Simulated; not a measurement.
# Cd2O2Te2, PBE: a self-consistent calculation at fixed positions

Program: an electronic-structure code (development build), plane waves with its own PAW datasets. The cell is a known structure type with other elements put in, at an estimated volume. It was generated, and needn't be a real material.

## Input

Lengths are in Å, energies in eV and positions fractional. Keys for the starting density, mixing and convergence are left out.

```yaml
crystal:
  lattice:
    - [3.738327, 0.0, 0.0]
    - [0.0, 3.333934, 0.0]
    - [0.0, 0.0, 7.985377]
  atoms:
    - { symbol: Cd, position: [0.0, 0.5, 0.113] }
    - { symbol: Cd, position: [0.5, 0.0, 0.887] }
    - { symbol: O, position: [0.0, 0.0, 0.98] }
    - { symbol: O, position: [0.5, 0.5, 0.02] }
    - { symbol: Te, position: [0.0, 0.0, 0.336] }
    - { symbol: Te, position: [0.5, 0.5, 0.664] }
kpoints:
  mp_grid: { grid: [5, 5, 3], shift: [0.5, 0.0, 0.5] }
magnetization:
  spin_polarized: false
scf:
  occupations: { method: gaussian, width: 0.1132 }
  lower_state_search: "off"
hamiltonian:
  pseudopotentials: { kind: paw }
  xc: pbe
basis:
  ecutwfc: 420
```

## Result

- Free energy: -31593.8568 eV per cell, -5265.6428 eV per atom (its zero depends on the PAW datasets)
- Energy extrapolated to zero smearing: -31593.8488 eV per cell
- Valence electrons: 84
- k-points at the start of the run: 18
- Spin: not polarised

Electrons near each atom are the smooth valence density's integral over a sphere (radii in Å: Cd 1.40, O 0.95, Te 1.40). The spheres may overlap, only waves up to 11 Å⁻¹ are summed, and the values aren't ionic charges.

| Atom | Electrons |
|---|---|
| Cd 1 | 19.95 |
| Cd 2 | 19.95 |
| O 3 | 5.89 |
| O 4 | 5.89 |
| Te 5 | 14.23 |
| Te 6 | 14.23 |

Long-wave Fourier components of the smooth valence density, as its integral over the cell times exp(-iG·r), in electrons:

| h k l | d, Å | Re | Im |
|---|---|---|---|
| 0 0 1 | 7.985 | 24.8 | 0.00 |
| 0 0 2 | 3.993 | 3.72 | 0.00 |
| 1 0 1 | 3.386 | 0.00 | -35.3 |
| 1 0 -1 | 3.386 | 0.00 | 35.3 |
| 0 1 1 | 3.077 | 0.00 | 2.63 |
| 0 1 -1 | 3.077 | 0.00 | -2.63 |
| 1 0 2 | 2.729 | 0.00 | -7.65 |
| 1 0 -2 | 2.729 | 0.00 | 7.65 |
| 0 0 3 | 2.662 | 11.2 | 0.00 |
| 0 1 2 | 2.559 | 0.00 | 39.8 |
| 0 1 -2 | 2.559 | 0.00 | -39.8 |
| 1 1 0 | 2.488 | 0.14 | 0.00 |
| 1 -1 0 | 2.488 | 0.14 | 0.00 |
| 1 1 1 | 2.376 | -17.0 | 0.00 |

This state isn't known to be the ground state.
